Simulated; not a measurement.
# Sb4Zr4Au4, a composed functional: a self-consistent calculation at fixed positions

Program: an electronic-structure code (development build), plane waves with its own PAW datasets. The cell is a known structure type with other elements put in, then strained and with its atoms displaced. It was generated, and needn't be a real material.

## Input

Lengths are in Å, energies in eV and positions fractional. Keys for the starting density, mixing and convergence are left out.

```yaml
crystal:
  lattice:
    - [7.098321, -0.024114, 0.026104]
    - [-0.015178, 4.373725, 0.055063]
    - [0.03015, 0.101037, 7.862843]
  atoms:
    - { symbol: Sb, position: [0.21392, 0.233905, 0.095617] }
    - { symbol: Sb, position: [0.263583, 0.640849, 0.617869] }
    - { symbol: Sb, position: [0.735139, 0.257698, 0.449456] }
    - { symbol: Sb, position: [0.784614, 0.751417, 0.874252] }
    - { symbol: Zr, position: [0.528594, 0.25638, 0.725456] }
    - { symbol: Zr, position: [0.012665, 0.789391, 0.247215] }
    - { symbol: Zr, position: [0.012726, 0.308012, 0.825371] }
    - { symbol: Zr, position: [0.472099, 0.759994, 0.254116] }
    - { symbol: Au, position: [0.642522, 0.216154, 0.032676] }
    - { symbol: Au, position: [0.839625, 0.738669, 0.581954] }
    - { symbol: Au, position: [0.142865, 0.284529, 0.387503] }
    - { symbol: Au, position: [0.382844, 0.748449, 0.939489] }
kpoints:
  mp_grid: { grid: [3, 4, 3], shift: [0.5, 0.5, 0.5] }
magnetization:
  spin_polarized: false
scf:
  occupations: { method: methfessel_paxton, width: 0.0431 }
  lower_state_search: "off"
hamiltonian:
  pseudopotentials: { kind: paw }
  xc:
    exchange: { pbe: { weight: 1.0, kappa: 0.914, mu: 0.1007 } }
    correlation: pbe
basis:
  ecutwfc: 420
```

## Result

- Free energy: -93745.1843 eV per cell, -7812.0987 eV per atom (its zero depends on the PAW datasets)
- Energy extrapolated to zero smearing: -93745.1841 eV per cell
- Valence electrons: 184
- k-points at the start of the run: 18
- Spin: not polarised

Electrons near each atom are the smooth valence density's integral over a sphere (radii in Å: Sb 1.40, Zr 1.40, Au 1.40). The spheres may overlap, only waves up to 11 Å⁻¹ are summed, and the values aren't ionic charges.

| Atom | Electrons |
|---|---|
| Sb 1 | 13.66 |
| Sb 2 | 13.39 |
| Sb 3 | 13.43 |
| Sb 4 | 13.66 |
| Zr 5 | 10.32 |
| Zr 6 | 10.20 |
| Zr 7 | 10.31 |
| Zr 8 | 10.01 |
| Au 9 | 18.09 |
| Au 10 | 18.34 |
| Au 11 | 18.29 |
| Au 12 | 18.15 |

Long-wave Fourier components of the smooth valence density, as its integral over the cell times exp(-iG·r), in electrons:

| h k l | d, Å | Re | Im |
|---|---|---|---|
| 0 0 1 | 7.861 | 5.84 | 5.86 |
| 1 0 0 | 7.098 | 0.18 | 1.36 |
| 1 0 1 | 5.288 | -38.7 | -10.2 |
| 1 0 -1 | 5.248 | -9.04 | 1.03 |
| 0 1 0 | 4.373 | -8.56 | -1.70 |
| 0 0 2 | 3.930 | 18.9 | 6.36 |
| 0 1 1 | 3.863 | -6.23 | -10.9 |
| 0 1 -1 | 3.780 | 28.4 | 7.57 |
| 1 -1 0 | 3.735 | -2.71 | 11.2 |
| 1 1 0 | 3.711 | -5.70 | 6.55 |
| 2 0 0 | 3.549 | -21.2 | -3.42 |
| 1 0 2 | 3.450 | -11.1 | 17.7 |
| 1 0 -2 | 3.427 | -3.61 | 5.25 |
| 1 -1 -1 | 3.397 | -9.49 | 5.54 |

This state isn't known to be the ground state.
